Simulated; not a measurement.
# Os3GaF6, a composed functional: a self-consistent calculation at fixed positions

Program: an electronic-structure code (development build), plane waves with its own PAW datasets. The cell is a known structure type with other elements put in, at an estimated volume. It was generated, and needn't be a real material.

## Input

Lengths are in Å, energies in eV and positions fractional. Keys for the starting density, mixing and convergence are left out.

```yaml
crystal:
  lattice:
    - [0.0, 3.81252143, 3.81252143]
    - [3.81252143, 0.0, 3.81252143]
    - [3.81252143, 3.81252143, 0.0]
  atoms:
    - { symbol: Os, position: [0.75, 0.75, 0.75] }
    - { symbol: Os, position: [0.25, 0.25, 0.25] }
    - { symbol: Os, position: [0.0, 0.0, 0.0] }
    - { symbol: Ga, position: [0.5, 0.5, 0.5] }
    - { symbol: F, position: [0.2965, 0.7035, 0.7035] }
    - { symbol: F, position: [0.7035, 0.2965, 0.7035] }
    - { symbol: F, position: [0.7035, 0.2965, 0.2965] }
    - { symbol: F, position: [0.2965, 0.7035, 0.2965] }
    - { symbol: F, position: [0.7035, 0.7035, 0.2965] }
    - { symbol: F, position: [0.2965, 0.2965, 0.7035] }
kpoints:
  mp_grid: { grid: [4, 4, 4], shift: [0.0, 0.0, 0.0] }
magnetization:
  spin_polarized: false
scf:
  occupations: { method: fermi_dirac }
  lower_state_search: "off"
hamiltonian:
  pseudopotentials: { kind: paw }
  xc: { exchange: r2scan, correlation: pbesol }
basis:
  ecutwfc: 500
```

## Result

- Free energy: -42864.3570 eV per cell, -4286.4357 eV per atom (its zero depends on the PAW datasets)
- Energy extrapolated to zero smearing: -42864.1027 eV per cell
- Valence electrons: 103
- k-points at the start of the run: 8
- Spin: not polarised

Electrons near each atom are the smooth valence density's integral over a sphere (radii in Å: Os 1.40, Ga 1.40, F 0.96). The spheres may overlap, only waves up to 11 Å⁻¹ are summed, and the values aren't ionic charges.

| Atom | Electrons |
|---|---|
| Os 1 | 14.33 |
| Os 2 | 14.33 |
| Os 3 | 14.30 |
| Ga 4 | 21.55 |
| F 5 | 7.03 |
| F 6 | 7.03 |
| F 7 | 7.03 |
| F 8 | 7.03 |
| F 9 | 7.03 |
| F 10 | 7.03 |

Long-wave Fourier components of the smooth valence density, as its integral over the cell times exp(-iG·r), in electrons:

| h k l | d, Å | Re | Im |
|---|---|---|---|
| 0 0 1 | 4.402 | -9.41 | 0.00 |
| 0 1 0 | 4.402 | -9.41 | 0.00 |
| 1 0 0 | 4.402 | -9.41 | 0.00 |
| 1 1 1 | 4.402 | -9.41 | 0.00 |
| 0 1 1 | 3.812 | 12.7 | 0.00 |
| 1 0 1 | 3.812 | 12.7 | 0.00 |
| 1 1 0 | 3.812 | 12.7 | 0.00 |
| 0 1 -1 | 2.696 | 26.0 | 0.00 |
| 1 0 -1 | 2.696 | 26.0 | 0.00 |
| 1 1 2 | 2.696 | 26.0 | 0.00 |
| 1 2 1 | 2.696 | 26.0 | 0.00 |
| 1 -1 0 | 2.696 | 26.0 | 0.00 |
| 2 1 1 | 2.696 | 26.0 | 0.00 |
| 0 1 2 | 2.299 | 0.46 | 0.00 |

This state isn't known to be the ground state.
